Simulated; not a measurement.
# Pu2O4, r2SCAN +U: a self-consistent calculation at fixed positions

Program: an electronic-structure code (development build), plane waves with its own PAW datasets. The cell is a known structure type with other elements put in, at an estimated volume. It was generated, and needn't be a real material.

## Input

Lengths are in Å, energies in eV and positions fractional. Keys for the starting density, mixing and convergence are left out.

```yaml
crystal:
  lattice:
    - [2.73598475, 2.73598475, 0.0]
    - [-2.73598475, 2.73598475, 0.0]
    - [0.0, 0.0, 5.4719695]
  atoms:
    - { symbol: Pu, position: [0.0, 0.0, 0.0], spin: 4.0 }
    - { symbol: Pu, position: [0.5, 0.5, 0.5], spin: 4.0 }
    - { symbol: O, position: [0.5, 0.0, 0.25] }
    - { symbol: O, position: [0.0, 0.5, 0.75] }
    - { symbol: O, position: [0.5, 0.0, 0.75] }
    - { symbol: O, position: [0.0, 0.5, 0.25] }
kpoints:
  mp_grid: { grid: [5, 5, 4], shift: [0.5, 0.5, 0.5] }
magnetization:
  spin_polarized: true
scf:
  occupations: { method: gaussian, width: 0.0683 }
hamiltonian:
  pseudopotentials: { kind: paw }
  xc: r2scan
  hubbard:
    projectors: all-electron-ortho-atomic
    sites: [{ species: Pu, l: f, u_eff: 2.89 }]
basis:
  ecutwfc: 500
```

## Result

- Free energy: -32440.3662 eV per cell, -5406.7277 eV per atom (its zero depends on the PAW datasets)
- Energy extrapolated to zero smearing: -32440.3662 eV per cell
- Valence electrons: 56
- k-points at the start of the run: 50 (the crystal's symmetry wasn't imposed)
- Spin: collinear
- Total spin moment of the cell: about 8.0 μB

Electrons near each atom are the smooth valence density's integral over a sphere (radii in Å: Pu 1.40, O 0.95). The spheres may overlap, only waves up to 11 Å⁻¹ are summed, and the values aren't ionic charges. The spin moments are the program's own, from other spheres that don't overlap.

| Atom | Electrons | Spin moment, μB |
|---|---|---|
| Pu 1 | 13.06 | 3.69 |
| Pu 2 | 13.06 | 3.69 |
| O 3 | 5.76 | -0.02 |
| O 4 | 5.75 | -0.04 |
| O 5 | 5.76 | -0.02 |
| O 6 | 5.75 | -0.04 |

Long-wave Fourier components of the smooth valence density, as the integral over the cell of the density times exp(-iG·r), in electrons:

| h k l | d, Å | Re | Im |
|---|---|---|---|
| 0 1 1 | 3.159 | 15.6 | 0.00 |
| 0 1 -1 | 3.159 | 15.6 | 0.00 |
| 1 0 1 | 3.159 | 15.6 | 0.00 |
| 1 0 -1 | 3.159 | 15.6 | 0.00 |
| 0 0 2 | 2.736 | -4.35 | 0.00 |
| 1 1 0 | 2.736 | -4.35 | 0.00 |
| 1 -1 0 | 2.736 | -4.35 | 0.00 |
| 0 2 0 | 1.935 | 17.9 | 0.00 |
| 1 1 2 | 1.935 | 17.9 | 0.00 |
| 1 1 -2 | 1.935 | 17.9 | 0.00 |
| 1 -1 2 | 1.935 | 17.9 | 0.00 |
| 1 -1 -2 | 1.935 | 17.9 | 0.00 |
| 2 0 0 | 1.935 | 17.9 | 0.00 |
| 0 2 1 | 1.824 | -0.03 | 0.00 |

This state isn't known to be the ground state. An open f shell has many self-consistent states, and a run often ends in a higher one.
